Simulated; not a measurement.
# TmGe2Rh2, PBEsol: a self-consistent calculation at fixed positions

Program: an electronic-structure code (development build), plane waves with its own PAW datasets. The cell is a known structure type with other elements put in, at an estimated volume. It was generated, and needn't be a real material.

## Input

Lengths are in Å, energies in eV and positions fractional. Keys for the starting density, mixing and convergence are left out.

```yaml
crystal:
  lattice:
    - [0.0, 4.058603, 0.0]
    - [4.058603, 0.0, 0.0]
    - [2.029302, 2.029302, -5.048277]
  atoms:
    - { symbol: Tm, position: [0.0, 0.0, 0.0] }
    - { symbol: Ge, position: [0.378, 0.378, 0.244] }
    - { symbol: Ge, position: [0.622, 0.622, 0.756] }
    - { symbol: Rh, position: [0.75, 0.25, 0.5] }
    - { symbol: Rh, position: [0.25, 0.75, 0.5] }
kpoints:
  mp_grid: { grid: [5, 5, 4], shift: [0.5, 0.5, 0.0] }
magnetization:
  spin_polarized: false
scf:
  occupations: { method: fermi_dirac }
  lower_state_search: "off"
hamiltonian:
  pseudopotentials: { kind: paw }
  xc: pbesol
basis:
  ecutwfc: 420
```

## Result

- Free energy: -33984.2467 eV per cell, -6796.8493 eV per atom (its zero depends on the PAW datasets)
- Energy extrapolated to zero smearing: -33984.0488 eV per cell
- Valence electrons: 85
- k-points at the start of the run: 33
- Spin: not polarised

Electrons near each atom are the smooth valence density's integral over a sphere (radii in Å: Tm 1.40, Ge 1.40, Rh 1.40). The spheres may overlap, only waves up to 11 Å⁻¹ are summed, and the values aren't ionic charges.

| Atom | Electrons |
|---|---|
| Tm 1 | 20.93 |
| Ge 2 | 13.59 |
| Ge 3 | 13.59 |
| Rh 4 | 16.60 |
| Rh 5 | 16.60 |

Long-wave Fourier components of the smooth valence density, as its integral over the cell times exp(-iG·r), in electrons:

| h k l | d, Å | Re | Im |
|---|---|---|---|
| 0 0 1 | 5.048 | -8.11 | 0.00 |
| 0 1 0 | 3.766 | 2.07 | 0.00 |
| 1 0 0 | 3.766 | 2.07 | 0.00 |
| 0 1 1 | 3.766 | 2.07 | 0.00 |
| 1 0 1 | 3.766 | 2.07 | 0.00 |
| 1 1 1 | 2.870 | 13.6 | 0.00 |
| 1 -1 0 | 2.870 | 13.6 | 0.00 |
| 0 1 2 | 2.591 | 26.1 | 0.00 |
| 0 1 -1 | 2.591 | 26.1 | 0.00 |
| 1 0 2 | 2.591 | 26.1 | 0.00 |
| 1 0 -1 | 2.591 | 26.1 | 0.00 |
| 0 0 2 | 2.524 | 14.7 | 0.00 |
| 1 1 0 | 2.495 | 32.5 | 0.00 |
| 1 1 2 | 2.495 | 32.5 | 0.00 |

This state isn't known to be the ground state.
